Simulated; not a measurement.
# Ga2Li2Ge2, r2SCAN: a self-consistent calculation at fixed positions

Program: an electronic-structure code (development build), plane waves with its own PAW datasets. The cell is a crystal's, with a point defect. It was generated, and needn't be a real material.

## Input

Lengths are in Å, energies in eV and positions fractional. Keys for the starting density, mixing and convergence are left out.

```yaml
crystal:
  lattice:
    - [4.209036, -0.001832, 0.043143]
    - [-2.106105, 3.625247, 0.082671]
    - [0.070094, 0.19556, 6.846675]
  atoms:
    - { symbol: Ga, position: [0.323004, 0.589793, 0.064724] }
    - { symbol: Ga, position: [0.754835, 0.327059, 0.553606] }
    - { symbol: Li, position: [0.32074, 0.655568, 0.443753] }
    - { symbol: Ge, position: [0.665302, 0.282436, 0.950225] }
    - { symbol: Li, position: [0.051277, 0.998311, 0.223968] }
    - { symbol: Ge, position: [0.00368, 0.015482, 0.739497] }
kpoints:
  mp_grid: { grid: [5, 5, 3], shift: [0.0, 0.0, 0.0] }
magnetization:
  spin_polarized: false
scf:
  occupations: { method: fermi_dirac }
  lower_state_search: "off"
hamiltonian:
  pseudopotentials: { kind: paw }
  xc: r2scan
basis:
  ecutwfc: 500
```

## Result

- Free energy: -16595.5679 eV per cell, -2765.9280 eV per atom (its zero depends on the PAW datasets)
- Energy extrapolated to zero smearing: -16595.5285 eV per cell
- Valence electrons: 60
- k-points at the start of the run: 38
- Spin: not polarised

Electrons near each atom are the smooth valence density's integral over a sphere (radii in Å: Ga 1.40, Li 1.40, Ge 1.40). The spheres may overlap, only waves up to 11 Å⁻¹ are summed, and the values aren't ionic charges.

| Atom | Electrons |
|---|---|
| Ga 1 | 12.20 |
| Ga 2 | 12.11 |
| Li 3 | 2.98 |
| Ge 4 | 13.05 |
| Li 5 | 2.67 |
| Ge 6 | 12.86 |

Long-wave Fourier components of the smooth valence density, as the integral over the cell of the density times exp(-iG·r), in electrons:

| h k l | d, Å | Re | Im |
|---|---|---|---|
| 0 0 1 | 6.837 | 9.00 | 12.5 |
| 1 -1 0 | 3.641 | -6.49 | 0.30 |
| 1 0 0 | 3.636 | 2.18 | 7.46 |
| 0 1 0 | 3.620 | -3.84 | -13.3 |
| 0 0 2 | 3.419 | 12.1 | -7.81 |
| 0 1 1 | 3.278 | 4.92 | 11.4 |
| 1 0 1 | 3.274 | -18.9 | 1.88 |
| 1 -1 -1 | 3.229 | -5.85 | 0.50 |
| 1 -1 1 | 3.199 | 6.93 | 8.24 |
| 1 0 -1 | 3.150 | 1.49 | -15.5 |
| 0 1 -1 | 3.126 | -13.5 | -7.80 |
| 0 1 2 | 2.560 | -17.4 | -3.63 |
| 1 0 2 | 2.550 | -20.4 | 4.81 |
| 1 -1 -2 | 2.506 | -28.2 | -0.24 |

This state isn't known to be the ground state.
